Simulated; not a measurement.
# Ni2As4, HSE06: a self-consistent calculation at fixed positions

Program: an electronic-structure code (development build), plane waves with its own PAW datasets. The cell matches entry 9012572 of the Crystallography Open Database, at 0.978 times its volume per atom.

## Input

Lengths are in Å, energies in eV and positions fractional. Keys for the starting density, mixing and convergence are left out.

```yaml
crystal:
  lattice:
    - [4.72337476, 0.0, 0.0]
    - [0.0, 5.7528626, 0.0]
    - [0.0, 0.0, 3.51888094]
  atoms:
    - { symbol: Ni, position: [0.0, 0.0, 0.0], spin: 2.0 }
    - { symbol: Ni, position: [0.5, 0.5, 0.5], spin: 2.0 }
    - { symbol: As, position: [0.2017, 0.3691, 0.0] }
    - { symbol: As, position: [0.7983, 0.6309, 0.0] }
    - { symbol: As, position: [0.7017, 0.1309, 0.5] }
    - { symbol: As, position: [0.2983, 0.8691, 0.5] }
kpoints:
  mp_grid: { grid: [4, 3, 5], shift: [0, 0, 0] }
magnetization:
  spin_polarized: true
scf:
  occupations: { method: fermi_dirac }
hamiltonian:
  pseudopotentials: { kind: paw }
  xc: hse06
basis:
  ecutwfc: 420
```

## Result

- Free energy: -31106.1742 eV per cell, -5184.3624 eV per atom (its zero depends on the PAW datasets)
- Energy extrapolated to zero smearing: -31106.1601 eV per cell
- Valence electrons: 96
- k-points at the start of the run: 18
- Spin: collinear
- Total spin moment of the cell: about 0.5 μB

Electrons near each atom are the smooth valence density's integral over a sphere (radii in Å: Ni 1.38, As 1.40). The spheres may overlap, only waves up to 11 Å⁻¹ are summed, and the values aren't ionic charges. The spin moments are the program's own, from other spheres that don't overlap.

| Atom | Electrons | Spin moment, μB |
|---|---|---|
| Ni 1 | 18.22 | 0.35 |
| Ni 2 | 18.22 | 0.35 |
| As 3 | 14.18 | -0.02 |
| As 4 | 14.18 | -0.02 |
| As 5 | 14.18 | -0.02 |
| As 6 | 14.18 | -0.02 |

Long-wave Fourier components of the smooth valence density, as its integral over the cell times exp(-iG·r), in electrons:

| h k l | d, Å | Re | Im |
|---|---|---|---|
| 1 1 0 | 3.651 | 20.5 | 0.00 |
| 1 -1 0 | 3.651 | 20.5 | 0.00 |
| 0 1 1 | 3.002 | 0.04 | 0.00 |
| 0 1 -1 | 3.002 | 0.04 | 0.00 |
| 0 2 0 | 2.876 | 23.9 | 0.00 |
| 1 0 1 | 2.822 | 38.0 | 0.00 |
| 1 0 -1 | 2.822 | 38.0 | 0.00 |
| 1 1 1 | 2.534 | -24.7 | 0.00 |
| 1 1 -1 | 2.534 | -24.7 | 0.00 |
| 1 -1 1 | 2.534 | 24.7 | 0.00 |
| 1 -1 -1 | 2.534 | 24.7 | 0.00 |
| 1 2 0 | 2.457 | 32.9 | 0.00 |
| 1 -2 0 | 2.457 | -32.9 | 0.00 |
| 2 0 0 | 2.362 | -3.76 | 0.00 |

This state isn't known to be the ground state.
